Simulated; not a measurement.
# Pb2Cu3S2, BLYP: a self-consistent calculation at fixed positions

Program: an electronic-structure code (development build), plane waves with its own PAW datasets. The cell is a known structure type with other elements put in, then strained and with its atoms displaced. It was generated, and needn't be a real material.

## Input

Lengths are in Å, energies in eV and positions fractional. Keys for the starting density, mixing and convergence are left out.

```yaml
crystal:
  lattice:
    - [2.799522, -1.750635, -4.715807]
    - [-0.116548, 3.158641, -4.666037]
    - [2.86429, 1.65345, 4.789829]
  atoms:
    - { symbol: Pb, position: [0.026216, 0.009781, 0.971784] }
    - { symbol: Pb, position: [0.519983, 0.52658, 0.475858] }
    - { symbol: Cu, position: [0.522971, 0.996587, 0.490275] }
    - { symbol: Cu, position: [0.996249, 0.462647, 0.515268] }
    - { symbol: Cu, position: [0.988449, 0.999792, 0.457921] }
    - { symbol: S, position: [0.303396, 0.283227, 0.86053] }
    - { symbol: S, position: [0.739284, 0.665995, 0.149963] }
kpoints:
  mp_grid: { grid: [4, 4, 4], shift: [0.5, 0.0, 0.0] }
magnetization:
  spin_polarized: false
scf:
  occupations: { method: fermi_dirac, width: 0.0103 }
  lower_state_search: "off"
hamiltonian:
  pseudopotentials: { kind: paw }
  xc: blyp
basis:
  ecutwfc: 420
```

## Result

- Free energy: -45584.2580 eV per cell, -6512.0369 eV per atom (its zero depends on the PAW datasets)
- Energy extrapolated to zero smearing: -45584.2568 eV per cell
- Valence electrons: 97
- k-points at the start of the run: 32
- Spin: not polarised

Electrons near each atom are the smooth valence density's integral over a sphere (radii in Å: Pb 1.40, Cu 1.40, S 1.32). The spheres may overlap, only waves up to 11 Å⁻¹ are summed, and the values aren't ionic charges.

| Atom | Electrons |
|---|---|
| Pb 1 | 11.99 |
| Pb 2 | 12.11 |
| Cu 3 | 18.64 |
| Cu 4 | 18.86 |
| Cu 5 | 18.66 |
| S 6 | 5.38 |
| S 7 | 5.37 |

Long-wave Fourier components of the smooth valence density, as its integral over the cell times exp(-iG·r), in electrons:

| h k l | d, Å | Re | Im |
|---|---|---|---|
| 1 1 -1 | 4.720 | 15.2 | 6.31 |
| 1 0 0 | 4.679 | 15.2 | 3.88 |
| 0 0 1 | 4.618 | -44.5 | -3.73 |
| 0 1 0 | 4.544 | 14.3 | -2.91 |
| 0 1 -1 | 4.076 | -5.33 | 3.48 |
| 1 0 -1 | 4.074 | -4.72 | -7.32 |
| 1 1 0 | 3.910 | -3.59 | -5.91 |
| 1 1 -2 | 2.910 | 1.69 | -16.8 |
| 2 1 -1 | 2.876 | 2.41 | 3.55 |
| 1 -1 0 | 2.854 | 4.88 | 4.55 |
| 1 0 1 | 2.830 | 3.65 | -5.15 |
| 1 2 -1 | 2.813 | 4.63 | -13.6 |
| 0 1 1 | 2.769 | 2.32 | -1.94 |
| 2 1 -2 | 2.486 | 14.5 | -16.2 |

This state isn't known to be the ground state.
